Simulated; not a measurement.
# YAu3, LDA: a self-consistent calculation at fixed positions

Program: an electronic-structure code (development build), plane waves with its own PAW datasets. The cell is a known structure type with other elements put in, at an estimated volume, with no exact symmetry. It was generated, and needn't be a real material.

## Input

Lengths are in Å, energies in eV and positions fractional. Keys for the starting density, mixing and convergence are left out.

```yaml
crystal:
  lattice:
    - [4.42652843, 0.00116117, -0.03022334]
    - [0.00116117, 4.42825178, 0.01182765]
    - [-0.03022334, 0.01182765, 4.39543644]
  atoms:
    - { symbol: "Y", position: [0.944723, 0.990626, 0.990544] }
    - { symbol: Au, position: [0.007611, 0.508343, 0.467514] }
    - { symbol: Au, position: [0.524417, 0.025642, 0.460113] }
    - { symbol: Au, position: [0.463591, 0.491423, 0.002272] }
kpoints:
  mp_grid: { grid: [4, 4, 4], shift: [0.0, 0.0, 0.5] }
magnetization:
  spin_polarized: false
scf:
  occupations: { method: fermi_dirac }
  lower_state_search: "off"
hamiltonian:
  pseudopotentials: { kind: paw }
  xc: lda
basis:
  ecutwfc: 420
```

## Result

- Free energy: -42342.1748 eV per cell, -10585.5437 eV per atom (its zero depends on the PAW datasets)
- Energy extrapolated to zero smearing: -42342.1444 eV per cell
- Valence electrons: 68
- k-points at the start of the run: 32
- Spin: not polarised

Electrons near each atom are the smooth valence density's integral over a sphere (radii in Å: Y 1.40, Au 1.40). The spheres may overlap, only waves up to 11 Å⁻¹ are summed, and the values aren't ionic charges.

| Atom | Electrons |
|---|---|
| Y 1 | 8.81 |
| Au 2 | 17.79 |
| Au 3 | 17.81 |
| Au 4 | 17.78 |

Long-wave Fourier components of the smooth valence density, as its integral over the cell times exp(-iG·r), in electrons:

| h k l | d, Å | Re | Im |
|---|---|---|---|
| 0 1 0 | 4.428 | -7.89 | -1.98 |
| 1 0 0 | 4.426 | -7.61 | 0.74 |
| 0 0 1 | 4.395 | -6.95 | -6.56 |
| 1 0 -1 | 3.140 | -7.18 | -3.13 |
| 1 1 0 | 3.131 | -6.95 | 10.6 |
| 1 -1 0 | 3.130 | -7.10 | 3.56 |
| 0 1 1 | 3.128 | -6.79 | 0.86 |
| 0 1 -1 | 3.111 | -6.01 | 0.95 |
| 1 0 1 | 3.098 | -6.71 | -1.19 |
| 1 -1 -1 | 2.566 | 33.4 | -1.56 |
| 1 1 -1 | 2.558 | 31.3 | -3.96 |
| 1 1 1 | 2.543 | 32.9 | 4.92 |
| 1 -1 1 | 2.533 | 32.7 | 7.55 |
| 0 2 0 | 2.214 | 27.6 | -2.18 |

This state isn't known to be the ground state.
